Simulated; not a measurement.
# Br8Ba4, PBE with spin-orbit coupling: a self-consistent calculation at fixed positions

Program: an electronic-structure code (development build), plane waves with its own PAW datasets. The cell is strained, with displaced atoms. It was generated, and needn't be a real material.

## Input

Lengths are in Å, energies in eV and positions fractional. Keys for the starting density, mixing and convergence are left out.

```yaml
crystal:
  lattice:
    - [8.349347, 0.103198, -0.054246]
    - [0.061799, 4.939426, -0.031701]
    - [-0.065015, -0.063448, 10.003329]
  atoms:
    - { symbol: Br, position: [0.02085, 0.260806, 0.841844] }
    - { symbol: Br, position: [0.471585, 0.752747, 0.33428] }
    - { symbol: Br, position: [0.51663, 0.259087, 0.663017] }
    - { symbol: Br, position: [0.970529, 0.740851, 0.169074] }
    - { symbol: Ba, position: [0.256894, 0.232401, 0.123074] }
    - { symbol: Ba, position: [0.254063, 0.748446, 0.619233] }
    - { symbol: Ba, position: [0.736674, 0.254592, 0.38762] }
    - { symbol: Ba, position: [0.745907, 0.753704, 0.88097] }
    - { symbol: Br, position: [0.132577, 0.239806, 0.42342] }
    - { symbol: Br, position: [0.353248, 0.743312, 0.931305] }
    - { symbol: Br, position: [0.64095, 0.264672, 0.074203] }
    - { symbol: Br, position: [0.861191, 0.745773, 0.568723] }
kpoints:
  mp_grid: { grid: [2, 4, 2], shift: [0.0, 0.5, 0.5] }
magnetization:
  noncollinear: true
  spin_orbit: true
scf:
  occupations: { method: fermi_dirac, width: 0.1206 }
hamiltonian:
  pseudopotentials: { kind: paw_fr }
  xc: pbe
basis:
  ecutwfc: 420
```

## Result

- Free energy: -46112.3232 eV per cell, -3842.6936 eV per atom (its zero depends on the PAW datasets)
- Energy extrapolated to zero smearing: -46112.3232 eV per cell
- Valence electrons: 96
- k-points at the start of the run: 8
- Spin: spinor wavefunctions, with every site's spin moment under 0.01 μB

Electrons near each atom are the smooth valence density's integral over a sphere (radii in Å: Br 1.40, Ba 1.40). The spheres may overlap, only waves up to 11 Å⁻¹ are summed, and the values aren't ionic charges.

| Atom | Electrons |
|---|---|
| Br 1 | 6.09 |
| Br 2 | 6.10 |
| Br 3 | 6.10 |
| Br 4 | 6.08 |
| Ba 5 | 7.32 |
| Ba 6 | 7.31 |
| Ba 7 | 7.32 |
| Ba 8 | 7.31 |
| Br 9 | 6.13 |
| Br 10 | 6.14 |
| Br 11 | 6.14 |
| Br 12 | 6.14 |

Long-wave Fourier components of the smooth valence density, as its integral over the cell times exp(-iG·r), in electrons:

| h k l | d, Å | Re | Im |
|---|---|---|---|
| 0 0 1 | 10.002 | -0.27 | -0.69 |
| 1 0 0 | 8.347 | -0.94 | -0.13 |
| 1 0 -1 | 6.449 | -1.19 | -0.30 |
| 1 0 1 | 6.369 | -1.38 | -0.03 |
| 0 0 2 | 5.001 | 5.27 | 0.25 |
| 0 1 0 | 4.938 | -0.76 | 0.07 |
| 0 1 -1 | 4.450 | 7.19 | 0.76 |
| 0 1 1 | 4.406 | -7.55 | -0.65 |
| 1 0 -2 | 4.314 | 8.46 | 0.07 |
| 1 1 0 | 4.297 | 0.24 | -0.72 |
| 1 0 2 | 4.266 | -8.12 | 1.54 |
| 1 -1 0 | 4.205 | -0.05 | -1.52 |
| 2 0 0 | 4.173 | -7.47 | 0.57 |
| 1 1 -1 | 3.973 | -4.03 | -0.81 |

This state isn't known to be the ground state.
